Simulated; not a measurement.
# Si4Dy2, PBE: a self-consistent calculation at fixed positions

Program: an electronic-structure code (development build), plane waves with its own PAW datasets. The cell matches entry 1529989 of the Crystallography Open Database, at 0.980 times its volume per atom.

## Input

Lengths are in Å, energies in eV and positions fractional. Keys for the starting density, mixing and convergence are left out.

```yaml
crystal:
  lattice:
    - [3.80388678, 0.0, 0.0]
    - [-1.90194339, 3.29426527, 0.0]
    - [0.0, 0.0, 8.16395543]
  atoms:
    - { symbol: Si, position: [0.3333, 0.6667, 0.25] }
    - { symbol: Si, position: [0.3333, 0.6667, 0.75] }
    - { symbol: Si, position: [0.6666, 0.3333, 0.25] }
    - { symbol: Si, position: [0.6666, 0.3333, 0.75] }
    - { symbol: Dy, position: [0.0, 0.0, 0.0], spin: 5.0 }
    - { symbol: Dy, position: [0.0, 0.0, 0.5], spin: -5.0 }
kpoints:
  mp_grid: { grid: [6, 6, 3], shift: [0.0, 0.0, 0.0] }
magnetization:
  spin_polarized: true
scf:
  occupations: { method: fermi_dirac }
hamiltonian:
  pseudopotentials: { kind: paw }
  xc: pbe
basis:
  ecutwfc: 420
```

## Result

- Free energy: -23756.6635 eV per cell, -3959.4439 eV per atom (its zero depends on the PAW datasets)
- Energy extrapolated to zero smearing: -23756.5153 eV per cell
- Valence electrons: 56
- k-points at the start of the run: 56 (the crystal's symmetry wasn't imposed)
- Spin: collinear
- Total spin moment of the cell: about 0.0 μB

Electrons near each atom are the smooth valence density's integral over a sphere (radii in Å: Si 1.40, Dy 1.40). The spheres may overlap, only waves up to 11 Å⁻¹ are summed, and the values aren't ionic charges. The spin moments are the program's own, from other spheres that don't overlap.

| Atom | Electrons | Spin moment, μB |
|---|---|---|
| Si 1 | 4.02 | 0.00 |
| Si 2 | 4.02 | 0.00 |
| Si 3 | 4.02 | 0.00 |
| Si 4 | 4.02 | 0.00 |
| Dy 5 | 17.99 | 4.66 |
| Dy 6 | 17.99 | -4.66 |

Long-wave Fourier components of the smooth valence density, as the integral over the cell of the density times exp(-iG·r), in electrons:

| h k l | d, Å | Re | Im |
|---|---|---|---|
| 0 0 2 | 4.082 | 22.2 | 0.00 |
| 0 1 0 | 3.294 | 24.0 | 0.00 |
| 1 0 0 | 3.294 | 24.0 | 0.00 |
| 1 -1 0 | 3.294 | 24.0 | 0.00 |
| 0 1 2 | 2.564 | 23.4 | 0.00 |
| 0 1 -2 | 2.564 | 23.4 | 0.00 |
| 1 0 2 | 2.564 | 23.4 | 0.00 |
| 1 0 -2 | 2.564 | 23.4 | 0.00 |
| 1 -1 2 | 2.564 | 23.4 | 0.00 |
| 1 -1 -2 | 2.564 | 23.4 | 0.00 |
| 0 0 4 | 2.041 | 17.8 | 0.00 |
| 1 1 0 | 1.902 | 15.8 | 0.00 |
| 1 -2 0 | 1.902 | 15.8 | 0.00 |
| 2 -1 0 | 1.902 | 15.8 | 0.00 |

This state isn't known to be the ground state. An open f shell has many self-consistent states, and a run often ends in a higher one.
